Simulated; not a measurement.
# Pr4Sn2S10, a composed functional: a self-consistent calculation at fixed positions

Program: an electronic-structure code (development build), plane waves with its own PAW datasets. The cell is a known structure type with other elements put in, then strained and with its atoms displaced. It was generated, and needn't be a real material.

## Input

Lengths are in Å, energies in eV and positions fractional. Keys for the starting density, mixing and convergence are left out.

```yaml
crystal:
  lattice:
    - [7.64745, -0.068625, -0.039252]
    - [-0.10019, 11.091847, -0.059559]
    - [-0.019398, -0.020161, 3.846474]
  atoms:
    - { symbol: Pr, position: [0.454265, 0.184612, 0.492942] }
    - { symbol: Pr, position: [0.539074, 0.834141, 0.526478] }
    - { symbol: Pr, position: [0.981047, 0.330643, 0.543183] }
    - { symbol: Pr, position: [0.018479, 0.677149, 0.487649] }
    - { symbol: Sn, position: [0.007083, 0.997411, 0.01979] }
    - { symbol: Sn, position: [0.511837, 0.513078, 0.011472] }
    - { symbol: S, position: [0.790997, 0.078169, 0.51019] }
    - { symbol: S, position: [0.180353, 0.900753, 0.452615] }
    - { symbol: S, position: [0.342964, 0.408528, 0.538788] }
    - { symbol: S, position: [0.692088, 0.612835, 0.542721] }
    - { symbol: S, position: [0.146425, 0.207065, 0.003899] }
    - { symbol: S, position: [0.834191, 0.806629, 0.01491] }
    - { symbol: S, position: [0.678319, 0.318009, 0.969981] }
    - { symbol: S, position: [0.330105, 0.706776, 0.936496] }
    - { symbol: S, position: [0.507394, 0.99778, 0.96123] }
    - { symbol: S, position: [0.001117, 0.508213, 0.97829] }
kpoints:
  mp_grid: { grid: [3, 2, 5], shift: [0.0, 0.0, 0.5] }
magnetization:
  spin_polarized: false
scf:
  occupations: { method: fermi_dirac }
  lower_state_search: "off"
hamiltonian:
  pseudopotentials: { kind: paw }
  xc: { exchange: { rpw86: 0.38, rpbe: 0.62 }, correlation: pbe }
basis:
  ecutwfc: 420
```

## Result

- Free energy: -49062.7200 eV per cell, -3066.4200 eV per atom (its zero depends on the PAW datasets)
- Energy extrapolated to zero smearing: -49061.9134 eV per cell
- Valence electrons: 140
- k-points at the start of the run: 16
- Spin: not polarised

Electrons near each atom are the smooth valence density's integral over a sphere (radii in Å: Pr 1.40, Sn 1.40, S 1.32). The spheres may overlap, only waves up to 11 Å⁻¹ are summed, and the values aren't ionic charges.

| Atom | Electrons |
|---|---|
| Pr 1 | 10.44 |
| Pr 2 | 10.56 |
| Pr 3 | 10.51 |
| Pr 4 | 10.55 |
| Sn 5 | 12.30 |
| Sn 6 | 12.28 |
| S 7 | 5.32 |
| S 8 | 5.46 |
| S 9 | 5.47 |
| S 10 | 5.50 |
| S 11 | 5.49 |
| S 12 | 5.48 |
| S 13 | 5.40 |
| S 14 | 5.41 |
| S 15 | 5.50 |
| S 16 | 5.52 |

Long-wave Fourier components of the smooth valence density, as its integral over the cell times exp(-iG·r), in electrons:

| h k l | d, Å | Re | Im |
|---|---|---|---|
| 0 1 0 | 11.090 | -0.08 | 2.72 |
| 1 0 0 | 7.646 | 0.48 | 1.56 |
| 1 -1 0 | 6.349 | 7.68 | -0.93 |
| 1 1 0 | 6.242 | 2.31 | -0.64 |
| 0 2 0 | 5.545 | 1.79 | 2.08 |
| 1 -2 0 | 4.528 | -0.97 | 1.57 |
| 1 2 0 | 4.451 | -0.49 | 2.74 |
| 0 0 1 | 3.846 | -2.91 | 4.66 |
| 2 0 0 | 3.823 | 37.2 | -2.23 |
| 0 3 0 | 3.697 | 2.66 | 3.64 |
| 0 1 -1 | 3.646 | -1.50 | 3.57 |
| 2 -1 0 | 3.635 | -5.14 | -0.94 |
| 0 1 1 | 3.622 | 0.45 | -2.71 |
| 2 1 0 | 3.594 | 1.96 | -1.04 |

This state isn't known to be the ground state.
